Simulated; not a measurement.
# B2O6Li2Cd2, r2SCAN: a self-consistent calculation at fixed positions

Program: an electronic-structure code (development build), plane waves with its own PAW datasets. The cell is a known structure type with other elements put in, at an estimated volume, with no exact symmetry. It was generated, and needn't be a real material.

## Input

Lengths are in Å, energies in eV and positions fractional. Keys for the starting density, mixing and convergence are left out.

```yaml
crystal:
  lattice:
    - [1.99061001, 3.74611194, 2.64732868]
    - [6.19097366, -0.07526224, 0.06629104]
    - [-0.09196371, 0.06572464, -5.16599645]
  atoms:
    - { symbol: B, position: [0.195723, 0.746871, 0.930936] }
    - { symbol: B, position: [0.802418, 0.264866, 0.067204] }
    - { symbol: O, position: [0.376542, 0.818314, 0.86081] }
    - { symbol: O, position: [0.620949, 0.18812, 0.155613] }
    - { symbol: O, position: [0.267551, 0.712364, 0.216766] }
    - { symbol: O, position: [0.729774, 0.302987, 0.774946] }
    - { symbol: Li, position: [0.444248, 0.323485, 0.359931] }
    - { symbol: Li, position: [0.561418, 0.677032, 0.607368] }
    - { symbol: Cd, position: [0.152095, 0.254372, 0.747371] }
    - { symbol: Cd, position: [0.845919, 0.768651, 0.263023] }
    - { symbol: O, position: [0.027824, 0.324776, 0.278429] }
    - { symbol: O, position: [0.963474, 0.685871, 0.717463] }
kpoints:
  mp_grid: { grid: [5, 3, 4], shift: [0.5, 0.0, 0.5] }
magnetization:
  spin_polarized: false
scf:
  occupations: { method: fermi_dirac, width: 0.0937 }
  lower_state_search: "off"
hamiltonian:
  pseudopotentials: { kind: paw }
  xc: r2scan
basis:
  ecutwfc: 500
```

## Result

- Free energy: -20679.9117 eV per cell, -1723.3260 eV per atom (its zero depends on the PAW datasets)
- Energy extrapolated to zero smearing: -20679.9117 eV per cell
- Valence electrons: 88
- k-points at the start of the run: 30
- Spin: not polarised

Electrons near each atom are the smooth valence density's integral over a sphere (radii in Å: B 1.15, O 0.95, Li 1.40, Cd 1.40). The spheres may overlap, only waves up to 11 Å⁻¹ are summed, and the values aren't ionic charges.

| Atom | Electrons |
|---|---|
| B 1 | 6.11 |
| B 2 | 5.75 |
| O 3 | 5.96 |
| O 4 | 5.93 |
| O 5 | 6.00 |
| O 6 | 5.96 |
| Li 7 | 4.51 |
| Li 8 | 4.46 |
| Cd 9 | 18.93 |
| Cd 10 | 18.92 |
| O 11 | 6.02 |
| O 12 | 6.02 |

Long-wave Fourier components of the smooth valence density, as its integral over the cell times exp(-iG·r), in electrons:

| h k l | d, Å | Re | Im |
|---|---|---|---|
| 0 1 0 | 5.537 | -4.33 | 0.14 |
| 0 0 1 | 4.275 | 4.76 | -0.57 |
| 1 0 -1 | 4.271 | -23.6 | -2.36 |
| 1 1 0 | 4.105 | -13.7 | 1.12 |
| 1 1 -1 | 3.941 | -13.7 | 0.45 |
| 0 1 1 | 3.836 | 23.4 | -2.95 |
| 1 0 0 | 3.803 | 16.0 | 0.37 |
| 0 1 -1 | 3.061 | -14.1 | 1.22 |
| 1 -1 -1 | 3.009 | -5.05 | 0.67 |
| 1 2 0 | 2.952 | -13.9 | 2.60 |
| 0 2 0 | 2.769 | -48.2 | 5.14 |
| 1 2 -1 | 2.680 | 8.88 | -0.61 |
| 1 -1 0 | 2.633 | 4.20 | 0.74 |
| 0 2 1 | 2.614 | -1.27 | 0.64 |

This state isn't known to be the ground state.
